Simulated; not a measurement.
# Pb2Bi2Cl2O3, r2SCAN: a self-consistent calculation at fixed positions

Program: an electronic-structure code (development build), plane waves with its own PAW datasets. The cell is a crystal's, with a point defect. It was generated, and needn't be a real material.

## Input

Lengths are in Å, energies in eV and positions fractional. Keys for the starting density, mixing and convergence are left out.

```yaml
crystal:
  lattice:
    - [-5.48416, -0.002527, 0.063761]
    - [-0.002503, -5.467275, -0.034134]
    - [2.671685, 0.0393, 6.06352]
  atoms:
    - { symbol: Pb, position: [0.418937, 0.726298, 0.775652] }
    - { symbol: Pb, position: [0.625949, 0.2482, 0.269097] }
    - { symbol: Bi, position: [0.059406, 0.719053, 0.166212] }
    - { symbol: Bi, position: [0.961392, 0.280815, 0.849274] }
    - { symbol: Cl, position: [0.756608, 0.795407, 0.525405] }
    - { symbol: Cl, position: [0.230953, 0.232827, 0.571087] }
    - { symbol: O, position: [0.262071, 0.534219, 0.981256] }
    - { symbol: O, position: [0.232036, 0.992656, 0.99668] }
    - { symbol: O, position: [0.770873, 0.497315, 0.997683] }
kpoints:
  mp_grid: { grid: [4, 4, 3], shift: [0.5, 0.5, 0.5] }
magnetization:
  spin_polarized: false
scf:
  occupations: { method: fermi_dirac }
  lower_state_search: "off"
hamiltonian:
  pseudopotentials: { kind: paw }
  xc: r2scan
basis:
  ecutwfc: 500
```

## Result

- Free energy: -52536.5335 eV per cell, -5837.3926 eV per atom (its zero depends on the PAW datasets)
- Energy extrapolated to zero smearing: -52536.5272 eV per cell
- Valence electrons: 90
- k-points at the start of the run: 24
- Spin: not polarised

Electrons near each atom are the smooth valence density's integral over a sphere (radii in Å: Pb 1.40, Bi 1.40, Cl 1.28, O 0.95). The spheres may overlap, only waves up to 11 Å⁻¹ are summed, and the values aren't ionic charges.

| Atom | Electrons |
|---|---|
| Pb 1 | 11.97 |
| Pb 2 | 11.79 |
| Bi 3 | 13.02 |
| Bi 4 | 13.02 |
| Cl 5 | 6.23 |
| Cl 6 | 6.25 |
| O 7 | 5.80 |
| O 8 | 5.66 |
| O 9 | 5.87 |

Long-wave Fourier components of the smooth valence density, as its integral over the cell times exp(-iG·r), in electrons:

| h k l | d, Å | Re | Im |
|---|---|---|---|
| 0 0 1 | 6.094 | 19.5 | 3.66 |
| 0 1 0 | 5.467 | -9.10 | 1.13 |
| 1 0 0 | 5.044 | 6.61 | -4.45 |
| 1 0 -1 | 4.957 | 2.22 | -6.38 |
| 0 1 -1 | 4.095 | -8.19 | 4.34 |
| 0 1 1 | 4.044 | -9.83 | 1.32 |
| 1 -1 0 | 3.715 | -10.9 | -0.98 |
| 1 1 0 | 3.700 | 7.13 | -5.46 |
| 1 1 -1 | 3.684 | -17.9 | -3.95 |
| 1 -1 -1 | 3.661 | 14.7 | -9.89 |
| 1 0 1 | 3.301 | 15.5 | -8.01 |
| 1 0 -2 | 3.229 | 12.0 | -1.12 |
| 0 0 2 | 3.047 | -1.89 | 2.18 |
| 1 -1 1 | 2.838 | -33.2 | 2.44 |

This state isn't known to be the ground state.
